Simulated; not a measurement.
# EuP, r2SCAN0: a self-consistent calculation at fixed positions

Program: an electronic-structure code (development build), plane waves with its own PAW datasets. The cell is a known structure type with other elements put in, at an estimated volume. It was generated, and needn't be a real material.

## Input

Lengths are in Å, energies in eV and positions fractional. Keys for the starting density, mixing and convergence are left out.

```yaml
crystal:
  lattice:
    - [4.477073, 0.0, 0.0]
    - [0.0, 4.477073, 0.0]
    - [0.0, 0.0, 4.477073]
  atoms:
    - { symbol: Eu, position: [0.0, 0.0, 0.0], spin: 7.0 }
    - { symbol: P, position: [0.5, 0.5, 0.5] }
kpoints:
  mp_grid: { grid: [2, 2, 2], shift: [0, 0, 0] }
magnetization:
  spin_polarized: true
scf:
  occupations: { method: fermi_dirac }
hamiltonian:
  pseudopotentials: { kind: paw }
  xc: r2scan0
basis:
  ecutwfc: 500
```

## Result

The hybrid ran on the mesh above. Its free energy and density were then corrected to a 4×4×4 mesh, by adding the change that an r2SCAN run showed between the two meshes.

- Free energy: -9536.7463 eV per cell, -4768.3732 eV per atom (its zero depends on the PAW datasets)
- Valence electrons: 22
- Spin: collinear
- Total spin moment of the cell: about 6.0 μB

Electrons near each atom are the smooth valence density's integral over a sphere (radii in Å: Eu 1.40, P 1.39). The spheres may overlap, only waves up to 11 Å⁻¹ are summed, and the values aren't ionic charges. The spin moments are the program's own, from other spheres that don't overlap.

| Atom | Electrons | Spin moment, μB |
|---|---|---|
| Eu 1 | 14.63 | 7.08 |
| P 2 | 3.95 | -1.16 |

Long-wave Fourier components of the smooth valence density, as the integral over the cell of the density times exp(-iG·r), in electrons:

| h k l | d, Å | Re | Im |
|---|---|---|---|
| 0 0 1 | 4.477 | 9.29 | 0.00 |
| 0 1 0 | 4.477 | 9.24 | 0.00 |
| 1 0 0 | 4.477 | 9.24 | 0.00 |
| 0 1 1 | 3.166 | 12.1 | 0.00 |
| 0 1 -1 | 3.166 | 12.1 | 0.00 |
| 1 0 1 | 3.166 | 12.1 | 0.00 |
| 1 0 -1 | 3.166 | 12.1 | 0.00 |
| 1 1 0 | 3.166 | 12.1 | 0.00 |
| 1 -1 0 | 3.166 | 12.1 | 0.00 |
| 1 1 1 | 2.585 | 7.61 | 0.00 |
| 1 1 -1 | 2.585 | 7.61 | 0.00 |
| 1 -1 1 | 2.585 | 7.61 | 0.00 |
| 1 -1 -1 | 2.585 | 7.61 | 0.00 |
| 0 0 2 | 2.239 | 7.66 | 0.00 |

This state isn't known to be the ground state. The atoms' spin moments are those before the correction to the finer mesh.
